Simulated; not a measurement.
# In6Er2, PBE: a self-consistent calculation at fixed positions

Program: an electronic-structure code (development build), plane waves with its own PAW datasets. The cell is strained, with displaced atoms. It was generated, and needn't be a real material.

## Input

Lengths are in Å, energies in eV and positions fractional. Keys for the starting density, mixing and convergence are left out.

```yaml
crystal:
  lattice:
    - [4.659435, -0.011425, -4.664024]
    - [-0.013923, 4.673461, -0.002498]
    - [4.684701, -0.01642, 4.689291]
  atoms:
    - { symbol: In, position: [0.176545, 0.472379, 0.758741] }
    - { symbol: In, position: [0.772815, 0.484926, 0.23001] }
    - { symbol: In, position: [0.982017, 0.074465, 0.445879] }
    - { symbol: In, position: [0.439126, 0.94783, 0.023726] }
    - { symbol: In, position: [0.21931, 0.494001, 0.156607] }
    - { symbol: In, position: [0.731414, 0.442259, 0.764725] }
    - { symbol: Er, position: [0.03844, 0.056497, 0.031159] }
    - { symbol: Er, position: [0.488887, 0.026958, 0.505271] }
kpoints:
  mp_grid: { grid: [3, 4, 3], shift: [0.0, 0.0, 0.0] }
magnetization:
  spin_polarized: false
scf:
  occupations: { method: fermi_dirac }
  lower_state_search: "off"
hamiltonian:
  pseudopotentials: { kind: paw }
  xc: pbe
basis:
  ecutwfc: 420
```

## Result

- Free energy: -57758.3439 eV per cell, -7219.7930 eV per atom (its zero depends on the PAW datasets)
- Energy extrapolated to zero smearing: -57757.8087 eV per cell
- Valence electrons: 122
- k-points at the start of the run: 19
- Spin: not polarised

Electrons near each atom are the smooth valence density's integral over a sphere (radii in Å: In 1.40, Er 1.40). The spheres may overlap, only waves up to 11 Å⁻¹ are summed, and the values aren't ionic charges.

| Atom | Electrons |
|---|---|
| In 1 | 11.59 |
| In 2 | 11.52 |
| In 3 | 11.55 |
| In 4 | 11.58 |
| In 5 | 11.80 |
| In 6 | 11.46 |
| Er 7 | 20.41 |
| Er 8 | 19.94 |

Long-wave Fourier components of the smooth valence density, as its integral over the cell times exp(-iG·r), in electrons:

| h k l | d, Å | Re | Im |
|---|---|---|---|
| 0 0 1 | 6.628 | 9.64 | -6.79 |
| 1 0 0 | 6.593 | 7.84 | -7.92 |
| 1 0 -1 | 4.677 | 18.1 | -5.90 |
| 0 1 0 | 4.673 | 13.8 | -17.4 |
| 1 0 1 | 4.672 | 17.6 | -17.4 |
| 0 1 -1 | 3.829 | -9.25 | 10.5 |
| 1 -1 0 | 3.819 | -9.33 | 2.46 |
| 0 1 1 | 3.811 | -5.92 | -4.27 |
| 1 1 0 | 3.806 | -4.83 | -17.8 |
| 0 0 2 | 3.314 | 16.5 | -11.4 |
| 1 -1 1 | 3.314 | 15.0 | -2.01 |
| 1 1 -1 | 3.308 | 17.7 | -5.91 |
| 1 -1 -1 | 3.304 | 13.3 | 9.81 |
| 2 0 0 | 3.296 | 14.3 | -6.83 |

This state isn't known to be the ground state.
